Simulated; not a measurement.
# Se4Nb2Cu2, r2SCAN with spin-orbit coupling: a self-consistent calculation at fixed positions

Program: an electronic-structure code (development build), plane waves with its own PAW datasets. The cell is a known structure type with other elements put in, at an estimated volume. It was generated, and needn't be a real material.

## Input

Lengths are in Å, energies in eV and positions fractional. Keys for the starting density, mixing and convergence are left out.

```yaml
crystal:
  lattice:
    - [1.711838, 2.964988, 0.0]
    - [-1.711838, 2.964988, 0.0]
    - [0.0, 0.0, 14.768796]
  atoms:
    - { symbol: Se, position: [0.3333, 0.3334, 0.142] }
    - { symbol: Se, position: [0.6666, 0.6667, 0.642] }
    - { symbol: Se, position: [0.3333, 0.3334, 0.358] }
    - { symbol: Se, position: [0.6667, 0.6667, 0.858] }
    - { symbol: Nb, position: [0.0, 0.0, 0.25] }
    - { symbol: Nb, position: [0.0, 0.0, 0.75] }
    - { symbol: Cu, position: [0.0, 0.0, 0.0] }
    - { symbol: Cu, position: [0.0, 0.0, 0.5] }
kpoints:
  mp_grid: { grid: [6, 6, 2], shift: [0.0, 0.0, 0.5] }
magnetization:
  noncollinear: true
  spin_orbit: true
scf:
  occupations: { method: fermi_dirac, width: 0.0159 }
hamiltonian:
  pseudopotentials: { kind: paw_fr }
  xc: r2scan
basis:
  ecutwfc: 500
```

## Result

- Free energy: -44278.3799 eV per cell, -5534.7975 eV per atom (its zero depends on the PAW datasets)
- Energy extrapolated to zero smearing: -44278.3778 eV per cell
- Valence electrons: 128
- k-points at the start of the run: 21
- Spin: spinor wavefunctions, with every site's spin moment under 0.01 μB

Electrons near each atom are the smooth valence density's integral over a sphere (radii in Å: Se 1.40, Nb 1.40, Cu 1.40). The spheres may overlap, only waves up to 11 Å⁻¹ are summed, and the values aren't ionic charges.

| Atom | Electrons |
|---|---|
| Se 1 | 15.26 |
| Se 2 | 15.26 |
| Se 3 | 15.26 |
| Se 4 | 15.26 |
| Nb 5 | 11.58 |
| Nb 6 | 11.58 |
| Cu 7 | 17.96 |
| Cu 8 | 17.96 |

Long-wave Fourier components of the smooth valence density, as its integral over the cell times exp(-iG·r), in electrons:

| h k l | d, Å | Re | Im |
|---|---|---|---|
| 0 0 2 | 7.384 | 0.46 | 0.00 |
| 0 0 4 | 3.692 | 3.48 | 0.00 |
| 0 1 0 | 2.965 | 20.7 | 0.01 |
| 1 1 0 | 2.965 | 20.7 | 0.00 |
| 1 0 0 | 2.965 | 20.7 | 0.00 |
| 0 1 1 | 2.907 | -28.8 | 0.01 |
| 0 1 -1 | 2.907 | 28.8 | -0.01 |
| 1 1 1 | 2.907 | 28.8 | 0.00 |
| 1 1 -1 | 2.907 | -28.8 | 0.01 |
| 1 0 1 | 2.907 | -28.8 | 0.00 |
| 1 0 -1 | 2.907 | 28.8 | 0.01 |
| 0 1 2 | 2.752 | 20.2 | 0.00 |
| 0 1 -2 | 2.752 | 20.2 | 0.00 |
| 1 1 2 | 2.752 | 20.2 | -0.01 |

This state isn't known to be the ground state.
